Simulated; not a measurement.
# F9Co3Rb3, r2SCAN: a self-consistent calculation at fixed positions

Program: an electronic-structure code (development build), plane waves with its own PAW datasets. The cell is a known structure type with other elements put in, at an estimated volume. It was generated, and needn't be a real material.

## Input

Lengths are in Å, energies in eV and positions fractional. Keys for the starting density, mixing and convergence are left out.

```yaml
crystal:
  lattice:
    - [3.034543, 5.255982, 0.0]
    - [-3.034543, 5.255982, 0.0]
    - [-3.034543, 1.751991, 7.384679]
  atoms:
    - { symbol: F, position: [0.7036, 0.0188, 0.6848] }
    - { symbol: F, position: [0.2776, 0.0188, 0.6848] }
    - { symbol: F, position: [0.7036, 0.5928, 0.6848] }
    - { symbol: F, position: [0.7224, 0.9812, 0.3152] }
    - { symbol: F, position: [0.2964, 0.9812, 0.3152] }
    - { symbol: F, position: [0.2964, 0.4072, 0.3152] }
    - { symbol: Co, position: [0.5, 0.0, 0.5] }
    - { symbol: Rb, position: [0.0, 0.0, 0.0] }
    - { symbol: F, position: [0.5, 0.5, 0.0] }
    - { symbol: F, position: [0.0, 0.5, 0.0] }
    - { symbol: F, position: [0.5, 0.0, 0.0] }
    - { symbol: Co, position: [0.3776, 0.2448, 0.1328] }
    - { symbol: Co, position: [0.6224, 0.7552, 0.8672] }
    - { symbol: Rb, position: [0.2192, 0.5616, 0.6576] }
    - { symbol: Rb, position: [0.7808, 0.4384, 0.3424] }
kpoints:
  mp_grid: { grid: [4, 4, 3], shift: [0.0, 0.0, 0.5] }
magnetization:
  spin_polarized: false
scf:
  occupations: { method: fermi_dirac, width: 0.0973 }
  lower_state_search: "off"
hamiltonian:
  pseudopotentials: { kind: paw }
  xc: r2scan
basis:
  ecutwfc: 500
```

## Result

- Free energy: -32523.7406 eV per cell, -2168.2494 eV per atom (its zero depends on the PAW datasets)
- Energy extrapolated to zero smearing: -32523.5137 eV per cell
- Valence electrons: 141
- k-points at the start of the run: 17
- Spin: not polarised

Electrons near each atom are the smooth valence density's integral over a sphere (radii in Å: F 0.96, Co 1.39, Rb 1.40). The spheres may overlap, only waves up to 11 Å⁻¹ are summed, and the values aren't ionic charges.

| Atom | Electrons |
|---|---|
| F 1 | 6.73 |
| F 2 | 6.73 |
| F 3 | 6.73 |
| F 4 | 6.73 |
| F 5 | 6.73 |
| F 6 | 6.73 |
| Co 7 | 16.75 |
| Rb 8 | 7.47 |
| F 9 | 6.73 |
| F 10 | 6.73 |
| F 11 | 6.73 |
| Co 12 | 16.78 |
| Co 13 | 16.78 |
| Rb 14 | 7.46 |
| Rb 15 | 7.46 |

Long-wave Fourier components of the smooth valence density, as its integral over the cell times exp(-iG·r), in electrons:

| h k l | d, Å | Re | Im |
|---|---|---|---|
| 0 0 1 | 7.385 | 8.90 | 0.00 |
| 1 1 0 | 5.114 | -43.5 | 0.00 |
| 1 0 0 | 5.114 | -43.5 | 0.00 |
| 0 1 1 | 5.114 | -43.5 | 0.00 |
| 1 0 -1 | 4.748 | 18.7 | 0.00 |
| 1 1 1 | 4.748 | 18.7 | 0.00 |
| 0 1 0 | 4.748 | 18.7 | 0.00 |
| 1 0 1 | 3.812 | -13.5 | 0.00 |
| 1 1 -1 | 3.812 | -13.5 | 0.00 |
| 0 1 2 | 3.812 | -13.5 | 0.00 |
| 0 0 2 | 3.692 | 5.34 | 0.00 |
| 1 0 -2 | 3.388 | 11.8 | 0.00 |
| 1 1 2 | 3.388 | 11.8 | 0.00 |
| 0 1 -1 | 3.388 | 11.8 | 0.00 |

This state isn't known to be the ground state.
